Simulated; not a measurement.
# Ni4Sb4Se4, r2SCAN +U: a self-consistent calculation at fixed positions

Program: an electronic-structure code (development build), plane waves with its own PAW datasets. The cell matches entry 9012261 of the Crystallography Open Database, at 0.982 times its volume per atom.

## Input

Lengths are in Å, energies in eV and positions fractional. Keys for the starting density, mixing and convergence are left out.

```yaml
crystal:
  lattice:
    - [6.050139, 0.0, 0.0]
    - [0.0, 6.050139, 0.0]
    - [0.0, 0.0, 6.050139]
  atoms:
    - { symbol: Ni, position: [0.9871, 0.9871, 0.9871] }
    - { symbol: Ni, position: [0.5129, 0.0129, 0.4871] }
    - { symbol: Ni, position: [0.4871, 0.5129, 0.0129] }
    - { symbol: Ni, position: [0.0129, 0.4871, 0.5129] }
    - { symbol: Sb, position: [0.6278, 0.6278, 0.6278] }
    - { symbol: Sb, position: [0.8722, 0.3722, 0.1278] }
    - { symbol: Sb, position: [0.1278, 0.8722, 0.3722] }
    - { symbol: Sb, position: [0.3722, 0.1278, 0.8722] }
    - { symbol: Se, position: [0.3784, 0.3784, 0.3784] }
    - { symbol: Se, position: [0.1216, 0.6216, 0.8784] }
    - { symbol: Se, position: [0.8784, 0.1216, 0.6216] }
    - { symbol: Se, position: [0.6216, 0.8784, 0.1216] }
kpoints:
  mp_grid: { grid: [3, 3, 3], shift: [0.0, 0.0, 0.0] }
magnetization:
  spin_polarized: false
scf:
  occupations: { method: fermi_dirac }
  lower_state_search: "off"
hamiltonian:
  pseudopotentials: { kind: paw }
  xc: r2scan
  hubbard:
    projectors: all-electron-ortho-atomic
    sites: [{ species: Ni, l: d, u_eff: 1.93 }]
basis:
  ecutwfc: 500
```

## Result

- Free energy: -71290.1921 eV per cell, -5940.8493 eV per atom (its zero depends on the PAW datasets)
- Energy extrapolated to zero smearing: -71290.0894 eV per cell
- Valence electrons: 196
- k-points at the start of the run: 4
- Spin: not polarised

Electrons near each atom are the smooth valence density's integral over a sphere (radii in Å: Ni 1.38, Sb 1.40, Se 1.40). The spheres may overlap, only waves up to 11 Å⁻¹ are summed, and the values aren't ionic charges.

| Atom | Electrons |
|---|---|
| Ni 1 | 17.90 |
| Ni 2 | 17.90 |
| Ni 3 | 17.90 |
| Ni 4 | 17.90 |
| Sb 5 | 13.16 |
| Sb 6 | 13.16 |
| Sb 7 | 13.16 |
| Sb 8 | 13.16 |
| Se 9 | 15.19 |
| Se 10 | 15.19 |
| Se 11 | 15.19 |
| Se 12 | 15.19 |

Eigenvalues of the Hubbard occupation matrices (for one spin):

- Ni 1 3d: 0.78 0.78 0.96 0.96 0.96
- Ni 2 3d: 0.78 0.78 0.96 0.96 0.96
- Ni 3 3d: 0.78 0.78 0.96 0.96 0.96
- Ni 4 3d: 0.78 0.78 0.96 0.96 0.96

Long-wave Fourier components of the smooth valence density, as its integral over the cell times exp(-iG·r), in electrons:

| h k l | d, Å | Re | Im |
|---|---|---|---|
| 0 1 1 | 4.278 | 0.00 | 8.58 |
| 0 1 -1 | 4.278 | 0.00 | 8.58 |
| 1 0 1 | 4.278 | 0.00 | 8.58 |
| 1 0 -1 | 4.278 | 0.00 | -8.58 |
| 1 1 0 | 4.278 | 0.00 | 8.58 |
| 1 -1 0 | 4.278 | 0.00 | 8.58 |
| 1 1 1 | 3.493 | 26.7 | 0.95 |
| 1 1 -1 | 3.493 | 26.7 | -0.95 |
| 1 -1 1 | 3.493 | 26.7 | -0.95 |
| 1 -1 -1 | 3.493 | 26.7 | 0.95 |
| 0 0 2 | 3.025 | 54.9 | 0.00 |
| 0 2 0 | 3.025 | 54.9 | 0.00 |
| 2 0 0 | 3.025 | 54.9 | 0.00 |
| 0 1 2 | 2.706 | 0.00 | 1.33 |

This state isn't known to be the ground state.
